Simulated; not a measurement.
# OsF6K, PBE: a self-consistent calculation at fixed positions

Program: an electronic-structure code (development build), plane waves with its own PAW datasets. The cell is a slab in vacuum. It was generated, and needn't be a real material.

## Input

Lengths are in Å, energies in eV and positions fractional. Keys for the starting density, mixing and convergence are left out.

```yaml
crystal:
  lattice:
    - [5.206547, 0.0, 0.0]
    - [-0.69962, 4.940072, 0.0]
    - [0.0, 0.0, 21.04833076]
  atoms:
    - { symbol: Os, position: [0.970853, 0.965076, 0.43088588] }
    - { symbol: F, position: [0.682839, 0.740795, 0.43625318] }
    - { symbol: F, position: [0.9675, 0.500199, 0.60308869] }
    - { symbol: F, position: [0.663714, 0.930119, 0.59071841] }
    - { symbol: F, position: [0.283058, 0.233926, 0.39691131] }
    - { symbol: F, position: [0.845009, 0.182925, 0.46910927] }
    - { symbol: F, position: [0.153102, 0.808769, 0.48645585] }
    - { symbol: K, position: [0.428149, 0.367301, 0.53913897] }
kpoints:
  mp_grid: { grid: [4, 4, 1], shift: [0.0, 0.0, 0.0] }
magnetization:
  spin_polarized: false
scf:
  occupations: { method: fermi_dirac }
hamiltonian:
  pseudopotentials: { kind: paw }
  xc: pbe
basis:
  ecutwfc: 420
efield:
  axis: 3
  dipole_correction: true
```

## Result

- Free energy: -17761.9934 eV per cell, -2220.2492 eV per atom (its zero depends on the PAW datasets)
- Energy extrapolated to zero smearing: -17761.7210 eV per cell
- Valence electrons: 67
- k-points at the start of the run: 10
- Spin: not polarised

Electrons near each atom are the smooth valence density's integral over a sphere (radii in Å: Os 1.40, F 0.96, K 1.40). The spheres may overlap, only waves up to 11 Å⁻¹ are summed, and the values aren't ionic charges.

| Atom | Electrons |
|---|---|
| Os 1 | 16.87 |
| F 2 | 6.81 |
| F 3 | 6.43 |
| F 4 | 6.46 |
| F 5 | 6.63 |
| F 6 | 7.07 |
| F 7 | 6.78 |
| K 8 | 7.78 |

Long-wave Fourier components of the smooth valence density, as its integral over the cell times exp(-iG·r), in electrons:

| h k l | d, Å | Re | Im |
|---|---|---|---|
| 0 0 1 | 21.048 | -60.0 | -5.20 |
| 0 0 2 | 10.524 | 41.4 | 9.72 |
| 0 0 3 | 7.016 | -17.8 | -13.0 |
| 0 0 4 | 5.262 | -3.19 | 14.7 |
| 1 0 0 | 5.155 | 12.4 | 5.68 |
| 1 0 1 | 5.007 | -14.1 | -8.86 |
| 1 0 -1 | 5.007 | -7.76 | -1.40 |
| 0 1 0 | 4.940 | 12.1 | 0.51 |
| 0 1 1 | 4.809 | -12.4 | -8.67 |
| 0 1 -1 | 4.809 | -9.98 | 6.93 |
| 1 0 2 | 4.630 | 11.3 | 11.0 |
| 1 0 -2 | 4.630 | 3.16 | -4.05 |
| 0 1 2 | 4.472 | 9.70 | 15.1 |
| 0 1 -2 | 4.472 | 7.68 | -11.8 |

This state isn't known to be the ground state.
